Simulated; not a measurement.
# Ni2La2In4, r2SCAN: a self-consistent calculation at fixed positions

Program: an electronic-structure code (development build), plane waves with its own PAW datasets. The cell is a known structure type with other elements put in, at an estimated volume. It was generated, and needn't be a real material.

## Input

Lengths are in Å, energies in eV and positions fractional. Keys for the starting density, mixing and convergence are left out.

```yaml
crystal:
  lattice:
    - [4.497796, 0.0, 0.0]
    - [2.248898, -5.146575, 0.0]
    - [0.0, 0.0, -7.979022]
  atoms:
    - { symbol: Ni, position: [0.78927, 0.42146, 0.75] }
    - { symbol: Ni, position: [0.21073, 0.57854, 0.25] }
    - { symbol: La, position: [0.06437, 0.87126, 0.75] }
    - { symbol: La, position: [0.93563, 0.12874, 0.25] }
    - { symbol: In, position: [0.35174, 0.29652, 0.94903] }
    - { symbol: In, position: [0.64826, 0.70348, 0.44903] }
    - { symbol: In, position: [0.64826, 0.70348, 0.05097] }
    - { symbol: In, position: [0.35174, 0.29652, 0.55097] }
kpoints:
  mp_grid: { grid: [5, 4, 3], shift: [0.0, 0.0, 0.0] }
magnetization:
  spin_polarized: false
scf:
  occupations: { method: fermi_dirac }
  lower_state_search: "off"
hamiltonian:
  pseudopotentials: { kind: paw }
  xc: r2scan
basis:
  ecutwfc: 500
```

## Result

- Free energy: -46671.2122 eV per cell, -5833.9015 eV per atom (its zero depends on the PAW datasets)
- Energy extrapolated to zero smearing: -46671.1346 eV per cell
- Valence electrons: 110
- k-points at the start of the run: 22
- Spin: not polarised

Electrons near each atom are the smooth valence density's integral over a sphere (radii in Å: Ni 1.38, La 1.40, In 1.40). The spheres may overlap, only waves up to 11 Å⁻¹ are summed, and the values aren't ionic charges.

| Atom | Electrons |
|---|---|
| Ni 1 | 17.52 |
| Ni 2 | 17.52 |
| La 3 | 8.21 |
| La 4 | 8.21 |
| In 5 | 11.51 |
| In 6 | 11.51 |
| In 7 | 11.51 |
| In 8 | 11.51 |

Long-wave Fourier components of the smooth valence density, as its integral over the cell times exp(-iG·r), in electrons:

| h k l | d, Å | Re | Im |
|---|---|---|---|
| 0 1 0 | 5.147 | -30.6 | 0.00 |
| 0 1 1 | 4.325 | 17.3 | 0.00 |
| 0 1 -1 | 4.325 | -17.3 | 0.00 |
| 1 0 0 | 4.122 | -3.98 | 0.00 |
| 1 1 0 | 4.122 | -3.98 | 0.00 |
| 0 0 2 | 3.990 | -12.5 | 0.00 |
| 1 0 1 | 3.662 | -15.8 | 0.00 |
| 1 0 -1 | 3.662 | 15.8 | 0.00 |
| 1 1 1 | 3.662 | 15.8 | 0.00 |
| 1 1 -1 | 3.662 | -15.8 | 0.00 |
| 0 1 2 | 3.153 | 11.5 | 0.00 |
| 0 1 -2 | 3.153 | 11.5 | 0.00 |
| 1 0 2 | 2.866 | -27.2 | 0.00 |
| 1 0 -2 | 2.866 | -27.2 | 0.00 |

This state isn't known to be the ground state.
